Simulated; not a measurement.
# F24Ca4Pb4, r2SCAN: a self-consistent calculation at fixed positions

Program: an electronic-structure code (development build), plane waves with its own PAW datasets. The cell is strained, with displaced atoms. It was generated, and needn't be a real material.

## Input

Lengths are in Å, energies in eV and positions fractional. Keys for the starting density, mixing and convergence are left out.

```yaml
crystal:
  lattice:
    - [-4.180461, 0.03202, 4.262497]
    - [4.1581, -8.7662, 4.176096]
    - [4.31715, 8.989289, 4.463225]
  atoms:
    - { symbol: F, position: [0.233713, 0.110337, 0.628543] }
    - { symbol: F, position: [0.242517, 0.635067, 0.128832] }
    - { symbol: F, position: [0.734168, 0.117511, 0.12653] }
    - { symbol: F, position: [0.740954, 0.625897, 0.631161] }
    - { symbol: F, position: [0.997138, 0.373331, 0.61362] }
    - { symbol: F, position: [0.990972, 0.880857, 0.12636] }
    - { symbol: F, position: [0.519581, 0.378219, 0.124068] }
    - { symbol: F, position: [0.520467, 0.880499, 0.624078] }
    - { symbol: F, position: [0.247624, 0.375868, 0.37538] }
    - { symbol: F, position: [0.252875, 0.870558, 0.87709] }
    - { symbol: F, position: [0.757893, 0.374411, 0.876014] }
    - { symbol: F, position: [0.747339, 0.875085, 0.375492] }
    - { symbol: F, position: [0.997166, 0.120603, 0.869019] }
    - { symbol: F, position: [0.007923, 0.634696, 0.367141] }
    - { symbol: F, position: [0.498189, 0.123248, 0.376078] }
    - { symbol: F, position: [0.494826, 0.636502, 0.871776] }
    - { symbol: F, position: [0.245638, 0.127625, 0.118436] }
    - { symbol: F, position: [0.258329, 0.63565, 0.620235] }
    - { symbol: F, position: [0.728188, 0.130913, 0.631187] }
    - { symbol: F, position: [0.739953, 0.617848, 0.124082] }
    - { symbol: F, position: [0.25164, 0.366934, 0.876882] }
    - { symbol: F, position: [0.246354, 0.866454, 0.375936] }
    - { symbol: F, position: [0.765925, 0.363958, 0.372657] }
    - { symbol: F, position: [0.75797, 0.896915, 0.878079] }
    - { symbol: Ca, position: [0.019318, 0.245047, 0.7406] }
    - { symbol: Ca, position: [0.998939, 0.753394, 0.243936] }
    - { symbol: Ca, position: [0.502507, 0.241685, 0.245272] }
    - { symbol: Ca, position: [0.485418, 0.742096, 0.746403] }
    - { symbol: Pb, position: [0.010576, 0.997728, 0.99774] }
    - { symbol: Pb, position: [0.993393, 0.492274, 0.493336] }
    - { symbol: Pb, position: [0.513874, 0.995042, 0.496019] }
    - { symbol: Pb, position: [0.509855, 0.485341, 0.990153] }
kpoints:
  mp_grid: { grid: [3, 2, 2], shift: [0.0, 0.5, 0.0] }
magnetization:
  spin_polarized: false
scf:
  occupations: { method: methfessel_paxton, width: 0.0213 }
  lower_state_search: "off"
hamiltonian:
  pseudopotentials: { kind: paw }
  xc: r2scan
basis:
  ecutwfc: 500
```

## Result

- Free energy: -74422.9677 eV per cell, -2325.7177 eV per atom (its zero depends on the PAW datasets)
- Energy extrapolated to zero smearing: -74422.9677 eV per cell
- Valence electrons: 264
- k-points at the start of the run: 6
- Spin: not polarised

Electrons near each atom are the smooth valence density's integral over a sphere (radii in Å: F 0.96, Ca 1.40, Pb 1.40). The spheres may overlap, only waves up to 11 Å⁻¹ are summed, and the values aren't ionic charges.

| Atom | Electrons |
|---|---|
| F 1 | 6.74 |
| F 2 | 6.70 |
| F 3 | 6.74 |
| F 4 | 6.71 |
| F 5 | 6.71 |
| F 6 | 6.71 |
| F 7 | 6.70 |
| F 8 | 6.69 |
| F 9 | 6.73 |
| F 10 | 6.75 |
| F 11 | 6.75 |
| F 12 | 6.76 |
| F 13 | 6.69 |
| F 14 | 6.66 |
| F 15 | 6.69 |
| F 16 | 6.69 |
| F 17 | 6.73 |
| F 18 | 6.71 |
| F 19 | 6.72 |
| F 20 | 6.70 |
| F 21 | 6.72 |
| F 22 | 6.70 |
| F 23 | 6.73 |
| F 24 | 6.71 |
| Ca 25 | 8.84 |
| Ca 26 | 8.90 |
| Ca 27 | 8.79 |
| Ca 28 | 8.98 |
| Pb 29 | 11.93 |
| Pb 30 | 11.84 |
| Pb 31 | 11.90 |
| Pb 32 | 11.86 |

Long-wave Fourier components of the smooth valence density, as its integral over the cell times exp(-iG·r), in electrons:

| h k l | d, Å | Re | Im |
|---|---|---|---|
| 0 0 1 | 10.166 | 0.11 | -0.10 |
| 0 1 0 | 9.831 | 3.46 | -0.55 |
| 0 1 -1 | 8.873 | -0.19 | -1.59 |
| 0 1 1 | 6.047 | 1.24 | -0.26 |
| 1 0 0 | 5.969 | -0.17 | 1.36 |
| 0 1 -2 | 5.391 | -0.77 | -1.00 |
| 0 2 -1 | 5.240 | 0.36 | -1.26 |
| 1 0 1 | 5.197 | 1.14 | -2.30 |
| 1 1 0 | 5.125 | 2.64 | -0.60 |
| 1 0 -1 | 5.099 | -1.87 | 1.32 |
| 0 0 2 | 5.083 | 10.7 | 0.68 |
| 1 -1 0 | 5.080 | -2.24 | 0.24 |
| 1 -1 1 | 4.976 | 11.2 | -2.02 |
| 1 1 -1 | 4.930 | 10.0 | -1.02 |

This state isn't known to be the ground state.
